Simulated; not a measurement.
# Mn2C2O6, LDA +U: a self-consistent calculation at fixed positions

Program: an electronic-structure code (development build), plane waves with its own PAW datasets. The cell is a known structure type with other elements put in, at an estimated volume. It was generated, and needn't be a real material.

## Input

Lengths are in Å, energies in eV and positions fractional. Keys for the starting density, mixing and convergence are left out.

```yaml
crystal:
  lattice:
    - [4.39058682, 0.0, 0.0]
    - [-2.19529391, 3.80236091, 0.0]
    - [0.0, -2.53490429, 4.21950393]
  atoms:
    - { symbol: Mn, position: [0.0, 0.0, 0.0], spin: 4.5 }
    - { symbol: Mn, position: [0.5, 0.0, 0.5], spin: 4.5 }
    - { symbol: C, position: [0.25, 0.5, 0.75] }
    - { symbol: C, position: [0.75, 0.5, 0.25] }
    - { symbol: O, position: [0.5387, 0.5, 0.75] }
    - { symbol: O, position: [0.25, 0.7887, 0.75] }
    - { symbol: O, position: [0.9613, 0.2113, 0.75] }
    - { symbol: O, position: [0.4613, 0.5, 0.25] }
    - { symbol: O, position: [0.75, 0.2113, 0.25] }
    - { symbol: O, position: [0.0387, 0.7887, 0.25] }
kpoints:
  mp_grid: { grid: [5, 6, 4], shift: [0.0, 0.0, 0.5] }
magnetization:
  spin_polarized: true
scf:
  occupations: { method: fermi_dirac }
  lower_state_search: "off"
hamiltonian:
  pseudopotentials: { kind: paw }
  xc: lda
  hubbard:
    projectors: all-electron-ortho-atomic
    sites: [{ species: Mn, l: d, u_eff: 1.16 }]
basis:
  ecutwfc: 420
```

## Result

- Free energy: -11494.5112 eV per cell, -1149.4511 eV per atom (its zero depends on the PAW datasets)
- Energy extrapolated to zero smearing: -11494.4604 eV per cell
- Valence electrons: 74
- k-points at the start of the run: 60
- Spin: collinear
- Total spin moment of the cell: about 2.0 μB

Electrons near each atom are the smooth valence density's integral over a sphere (radii in Å: Mn 1.40, C 1.06, O 0.95). The spheres may overlap, only waves up to 11 Å⁻¹ are summed, and the values aren't ionic charges. The spin moments are the program's own, from other spheres that don't overlap.

| Atom | Electrons | Spin moment, μB |
|---|---|---|
| Mn 1 | 16.27 | 0.84 |
| Mn 2 | 16.27 | 0.84 |
| C 3 | 6.24 | -0.01 |
| C 4 | 6.24 | -0.01 |
| O 5 | 6.10 | 0.01 |
| O 6 | 6.10 | 0.01 |
| O 7 | 6.10 | 0.01 |
| O 8 | 6.10 | 0.01 |
| O 9 | 6.10 | 0.01 |
| O 10 | 6.10 | 0.01 |

Long-wave Fourier components of the smooth valence density, as its integral over the cell times exp(-iG·r), in electrons:

| h k l | d, Å | Re | Im |
|---|---|---|---|
| 0 1 0 | 3.259 | 12.6 | 0.00 |
| 1 0 -1 | 3.259 | 12.6 | 0.00 |
| 1 -1 1 | 3.259 | 12.6 | 0.00 |
| 0 1 -2 | 2.432 | 25.1 | 0.00 |
| 1 0 1 | 2.432 | 25.1 | 0.00 |
| 1 -1 -1 | 2.432 | 25.1 | 0.00 |
| 1 1 -1 | 2.195 | 9.85 | 0.00 |
| 1 -2 1 | 2.195 | 9.85 | 0.00 |
| 2 -1 0 | 2.195 | 9.85 | 0.00 |
| 0 0 2 | 2.110 | -5.86 | 0.00 |
| 1 1 0 | 1.948 | 14.0 | 0.00 |
| 1 -2 0 | 1.948 | -14.0 | 0.00 |
| 2 -1 1 | 1.948 | -14.0 | 0.00 |
| 2 -1 -1 | 1.948 | 14.0 | 0.00 |

This state isn't known to be the ground state.
